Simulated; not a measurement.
# Te2OsSc6, PBE: a self-consistent calculation at fixed positions

Program: an electronic-structure code (development build), plane waves with its own PAW datasets. The cell matches entry 4344168 of the Crystallography Open Database, at 1.016 times its volume per atom.

## Input

Lengths are in Å, energies in eV and positions fractional. Keys for the starting density, mixing and convergence are left out.

```yaml
crystal:
  lattice:
    - [7.667263, 0.0, 0.0]
    - [-3.833631, 6.640048, 0.0]
    - [0.0, 0.0, 3.884398]
  atoms:
    - { symbol: Te, position: [0.3333, 0.6667, 0.0] }
    - { symbol: Te, position: [0.6667, 0.3333, 0.0] }
    - { symbol: Os, position: [0.0, 0.0, 0.5] }
    - { symbol: Sc, position: [0.6126, 0.0, 0.5] }
    - { symbol: Sc, position: [0.3874, 0.3874, 0.5] }
    - { symbol: Sc, position: [0.0, 0.6126, 0.5] }
    - { symbol: Sc, position: [0.2386, 0.0, 0.0] }
    - { symbol: Sc, position: [0.7614, 0.7614, 0.0] }
    - { symbol: Sc, position: [0.0, 0.2386, 0.0] }
kpoints:
  mp_grid: { grid: [3, 3, 5], shift: [0.0, 0.0, 0.0] }
magnetization:
  spin_polarized: false
scf:
  occupations: { method: fermi_dirac }
  lower_state_search: "off"
hamiltonian:
  pseudopotentials: { kind: paw }
  xc: pbe
basis:
  ecutwfc: 420
```

## Result

- Free energy: -38165.8028 eV per cell, -4240.6448 eV per atom (its zero depends on the PAW datasets)
- Energy extrapolated to zero smearing: -38165.6457 eV per cell
- Valence electrons: 114
- k-points at the start of the run: 12
- Spin: not polarised

Electrons near each atom are the smooth valence density's integral over a sphere (radii in Å: Te 1.40, Os 1.40, Sc 1.40). The spheres may overlap, only waves up to 11 Å⁻¹ are summed, and the values aren't ionic charges.

| Atom | Electrons |
|---|---|
| Te 1 | 14.28 |
| Te 2 | 14.28 |
| Os 3 | 14.96 |
| Sc 4 | 9.51 |
| Sc 5 | 9.51 |
| Sc 6 | 9.51 |
| Sc 7 | 9.71 |
| Sc 8 | 9.71 |
| Sc 9 | 9.71 |

Long-wave Fourier components of the smooth valence density, as its integral over the cell times exp(-iG·r), in electrons:

| h k l | d, Å | Re | Im |
|---|---|---|---|
| 0 1 0 | 6.640 | 6.23 | 0.00 |
| 1 0 0 | 6.640 | 6.23 | 0.00 |
| 1 -1 0 | 6.640 | 6.21 | 0.00 |
| 0 0 1 | 3.884 | 11.3 | 0.00 |
| 1 1 0 | 3.834 | 17.0 | 3.27 |
| 1 -2 0 | 3.834 | 17.0 | 3.27 |
| 2 -1 0 | 3.834 | 17.0 | -3.27 |
| 0 1 1 | 3.353 | -8.91 | 0.00 |
| 0 1 -1 | 3.353 | -8.91 | 0.00 |
| 1 0 1 | 3.353 | -8.91 | 0.00 |
| 1 0 -1 | 3.353 | -8.91 | 0.00 |
| 1 -1 1 | 3.353 | -8.92 | 0.00 |
| 1 -1 -1 | 3.353 | -8.92 | 0.00 |
| 0 2 0 | 3.320 | 1.92 | 0.00 |

This state isn't known to be the ground state.
